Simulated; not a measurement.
# F4V2, revPBE: a self-consistent calculation at fixed positions

Program: an electronic-structure code (development build), plane waves with its own PAW datasets. The cell is a slab in vacuum. It was generated, and needn't be a real material.

## Input

Lengths are in Å, energies in eV and positions fractional. Keys for the starting density, mixing and convergence are left out.

```yaml
crystal:
  lattice:
    - [5.016691, 0.0, 0.0]
    - [0.254098, 5.6785, 0.0]
    - [0.0, 0.0, 10.1179]
  atoms:
    - { symbol: F, position: [0.31976, 0.980436, 0.209245], spin: 0.0 }
    - { symbol: F, position: [0.787463, 0.88172, 0.074328], spin: 0.0 }
    - { symbol: F, position: [0.682213, 0.355729, 0.049379], spin: 0.0 }
    - { symbol: F, position: [0.201681, 0.462324, 0.195446], spin: 0.0 }
    - { symbol: V, position: [0.989008, 0.168822, 0.132783], spin: 2.0 }
    - { symbol: V, position: [0.492876, 0.649558, 0.14234], spin: 2.0 }
kpoints:
  mp_grid: { grid: [4, 3, 1], shift: [0.5, 0.5, 0.0] }
magnetization:
  spin_polarized: true
scf:
  occupations: { method: fermi_dirac, width: 0.1437 }
hamiltonian:
  pseudopotentials: { kind: paw }
  xc: revpbe
basis:
  ecutwfc: 420
```

## Result

- Free energy: -9072.7064 eV per cell, -1512.1177 eV per atom (its zero depends on the PAW datasets)
- Energy extrapolated to zero smearing: -9072.4825 eV per cell
- Valence electrons: 54
- k-points at the start of the run: 6
- Spin: collinear
- Total spin moment of the cell: about 6.0 μB

Electrons near each atom are the smooth valence density's integral over a sphere (radii in Å: F 0.96, V 1.40). The spheres may overlap, only waves up to 11 Å⁻¹ are summed, and the values aren't ionic charges. The spin moments are the program's own, from other spheres that don't overlap.

| Atom | Electrons | Spin moment, μB |
|---|---|---|
| F 1 | 6.68 | -0.01 |
| F 2 | 6.69 | -0.01 |
| F 3 | 6.70 | -0.01 |
| F 4 | 6.72 | -0.01 |
| V 5 | 11.94 | 2.11 |
| V 6 | 11.97 | 2.03 |

Long-wave Fourier components of the smooth valence density, as its integral over the cell times exp(-iG·r), in electrons:

| h k l | d, Å | Re | Im |
|---|---|---|---|
| 0 0 1 | 10.118 | 32.7 | -37.0 |
| 0 1 0 | 5.678 | -0.14 | -2.19 |
| 0 0 2 | 5.059 | -4.88 | -37.3 |
| 1 0 0 | 5.012 | -2.03 | 0.43 |
| 0 1 1 | 4.952 | -0.88 | -2.33 |
| 0 1 -1 | 4.952 | -0.05 | -1.88 |
| 1 0 1 | 4.491 | -7.41 | 9.19 |
| 1 0 -1 | 4.491 | 5.86 | 6.45 |
| 1 1 0 | 3.844 | 9.07 | -12.0 |
| 0 1 2 | 3.777 | -1.09 | -1.63 |
| 0 1 -2 | 3.777 | 0.43 | -2.05 |
| 1 -1 0 | 3.677 | 7.70 | 15.0 |
| 1 1 1 | 3.593 | -1.64 | -10.1 |
| 1 1 -1 | 3.593 | 18.5 | -2.03 |

This state isn't known to be the ground state.
